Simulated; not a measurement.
# Ag4Li4N4, PBEsol with spin-orbit coupling: a self-consistent calculation at fixed positions

Program: an electronic-structure code (development build), plane waves with its own PAW datasets. The cell is a known structure type with other elements put in, at an estimated volume. It was generated, and needn't be a real material.

## Input

Lengths are in Å, energies in eV and positions fractional. Keys for the starting density, mixing and convergence are left out.

```yaml
crystal:
  lattice:
    - [5.158315, 0.0, 0.0]
    - [0.0, 5.408278, 0.0]
    - [1.383372, 0.0, 5.411255]
  atoms:
    - { symbol: Ag, position: [0.68802, 0.39152, 0.392] }
    - { symbol: Ag, position: [0.81198, 0.89152, 0.108] }
    - { symbol: Ag, position: [0.31198, 0.60848, 0.608] }
    - { symbol: Ag, position: [0.18802, 0.10848, 0.892] }
    - { symbol: Li, position: [0.23485, 0.54156, 0.08928] }
    - { symbol: Li, position: [0.26515, 0.04156, 0.41072] }
    - { symbol: Li, position: [0.76515, 0.45844, 0.91072] }
    - { symbol: Li, position: [0.73485, 0.95844, 0.58928] }
    - { symbol: "N", position: [0.95138, 0.19521, 0.1993] }
    - { symbol: "N", position: [0.54862, 0.69521, 0.3007] }
    - { symbol: "N", position: [0.04862, 0.80479, 0.8007] }
    - { symbol: "N", position: [0.45138, 0.30479, 0.6993] }
kpoints:
  mp_grid: { grid: [4, 4, 4], shift: [0.0, 0.0, 0.5] }
magnetization:
  noncollinear: true
  spin_orbit: true
scf:
  occupations: { method: cold, width: 0.0218 }
hamiltonian:
  pseudopotentials: { kind: paw_fr }
  xc: pbesol
basis:
  ecutwfc: 420
```

## Result

- Free energy: -32412.7119 eV per cell, -2701.0593 eV per atom (its zero depends on the PAW datasets)
- Energy extrapolated to zero smearing: -32412.7118 eV per cell
- Valence electrons: 108
- k-points at the start of the run: 24
- Spin: spinor wavefunctions, with every site's spin moment under 0.01 μB

Electrons near each atom are the smooth valence density's integral over a sphere (radii in Å: Ag 1.40, Li 1.40, N 1.02). The spheres may overlap, only waves up to 11 Å⁻¹ are summed, and the values aren't ionic charges.

| Atom | Electrons |
|---|---|
| Ag 1 | 19.27 |
| Ag 2 | 19.27 |
| Ag 3 | 19.27 |
| Ag 4 | 19.27 |
| Li 5 | 2.75 |
| Li 6 | 2.75 |
| Li 7 | 2.75 |
| Li 8 | 2.75 |
| N 9 | 5.11 |
| N 10 | 5.11 |
| N 11 | 5.11 |
| N 12 | 5.11 |

Long-wave Fourier components of the smooth valence density, as its integral over the cell times exp(-iG·r), in electrons:

| h k l | d, Å | Re | Im |
|---|---|---|---|
| 1 0 1 | 4.231 | 58.9 | 0.00 |
| 0 1 1 | 3.825 | 29.9 | 0.00 |
| 0 1 -1 | 3.825 | 29.9 | 0.00 |
| 1 1 0 | 3.670 | 21.0 | 0.00 |
| 1 -1 0 | 3.670 | 21.0 | 0.00 |
| 1 1 1 | 3.332 | -25.9 | 0.00 |
| 1 -1 1 | 3.332 | 25.9 | 0.00 |
| 1 0 -1 | 3.288 | -10.4 | 0.00 |
| 1 1 -1 | 2.809 | -15.1 | 0.00 |
| 1 -1 -1 | 2.809 | 15.1 | 0.00 |
| 0 0 2 | 2.706 | 2.83 | 0.00 |
| 0 2 0 | 2.704 | 5.89 | 0.00 |
| 2 0 0 | 2.499 | -27.8 | 0.00 |
| 0 1 2 | 2.420 | 21.1 | 0.00 |

This state isn't known to be the ground state.
